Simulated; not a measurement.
# Ni2I4Sn2Lu2Ag2, a composed functional: a self-consistent calculation at fixed positions

Program: an electronic-structure code (development build), plane waves with its own PAW datasets. The cell is a stack of two films. It was generated, and needn't be a real material.

## Input

Lengths are in Å, energies in eV and positions fractional. Keys for the starting density, mixing and convergence are left out.

```yaml
crystal:
  lattice:
    - [4.25411, -0.008978, -0.016066]
    - [-2.13483, 3.857657, 0.000296]
    - [-0.074424, -0.041383, 20.080979]
  atoms:
    - { symbol: Ni, position: [0.366939, 0.597744, 0.135707] }
    - { symbol: Ni, position: [0.121874, 0.068578, 0.406198] }
    - { symbol: I, position: [0.86785, 0.355768, 0.087034] }
    - { symbol: I, position: [0.415508, 0.682929, 0.344197] }
    - { symbol: I, position: [0.206184, 0.057015, 0.195613] }
    - { symbol: I, position: [0.760273, 0.301343, 0.501] }
    - { symbol: Sn, position: [0.079694, 0.426171, 0.723077] }
    - { symbol: Sn, position: [0.453817, 0.06902, 0.945258] }
    - { symbol: Lu, position: [0.68125, 0.665392, 0.597161] }
    - { symbol: Lu, position: [0.700598, 0.663783, 0.819641] }
    - { symbol: Ag, position: [0.04765, 0.449072, 0.91046] }
    - { symbol: Ag, position: [0.348709, 0.026105, 0.692825] }
kpoints:
  mp_grid: { grid: [5, 5, 1], shift: [0.0, 0.0, 0.5] }
magnetization:
  spin_polarized: false
scf:
  occupations: { method: cold, width: 0.0127 }
  lower_state_search: "off"
hamiltonian:
  pseudopotentials: { kind: paw }
  xc: { exchange: r2scan, correlation: pbe }
basis:
  ecutwfc: 500
```

## Result

- Free energy: -98563.3641 eV per cell, -8213.6137 eV per atom (its zero depends on the PAW datasets)
- Energy extrapolated to zero smearing: -98563.3639 eV per cell
- Valence electrons: 220
- k-points at the start of the run: 13
- Spin: not polarised

Electrons near each atom are the smooth valence density's integral over a sphere (radii in Å: Ni 1.38, I 1.40, Sn 1.40, Lu 1.40, Ag 1.40). The spheres may overlap, only waves up to 11 Å⁻¹ are summed, and the values aren't ionic charges.

| Atom | Electrons |
|---|---|
| Ni 1 | 17.90 |
| Ni 2 | 17.11 |
| I 3 | 15.37 |
| I 4 | 15.06 |
| I 5 | 15.15 |
| I 6 | 15.19 |
| Sn 7 | 12.54 |
| Sn 8 | 12.36 |
| Lu 9 | 22.75 |
| Lu 10 | 22.73 |
| Ag 11 | 18.40 |
| Ag 12 | 18.36 |

Long-wave Fourier components of the smooth valence density, as its integral over the cell times exp(-iG·r), in electrons:

| h k l | d, Å | Re | Im |
|---|---|---|---|
| 0 0 1 | 20.080 | 0.93 | 20.7 |
| 0 0 2 | 10.040 | -6.13 | -6.53 |
| 0 0 3 | 6.694 | -15.3 | -10.9 |
| 0 0 4 | 5.020 | -45.4 | 20.1 |
| 0 0 5 | 4.016 | -7.50 | 28.4 |
| 0 1 0 | 3.853 | -22.8 | 5.89 |
| 0 1 -1 | 3.787 | -7.77 | 9.21 |
| 0 1 1 | 3.781 | -29.3 | -21.2 |
| 1 -1 0 | 3.731 | 4.97 | 0.57 |
| 1 0 0 | 3.718 | -6.61 | -6.08 |
| 1 -1 -1 | 3.671 | -43.7 | 12.8 |
| 1 -1 1 | 3.665 | -10.3 | 10.8 |
| 1 0 -1 | 3.661 | 38.7 | -8.88 |
| 1 0 1 | 3.650 | -26.7 | -13.4 |

This state isn't known to be the ground state.
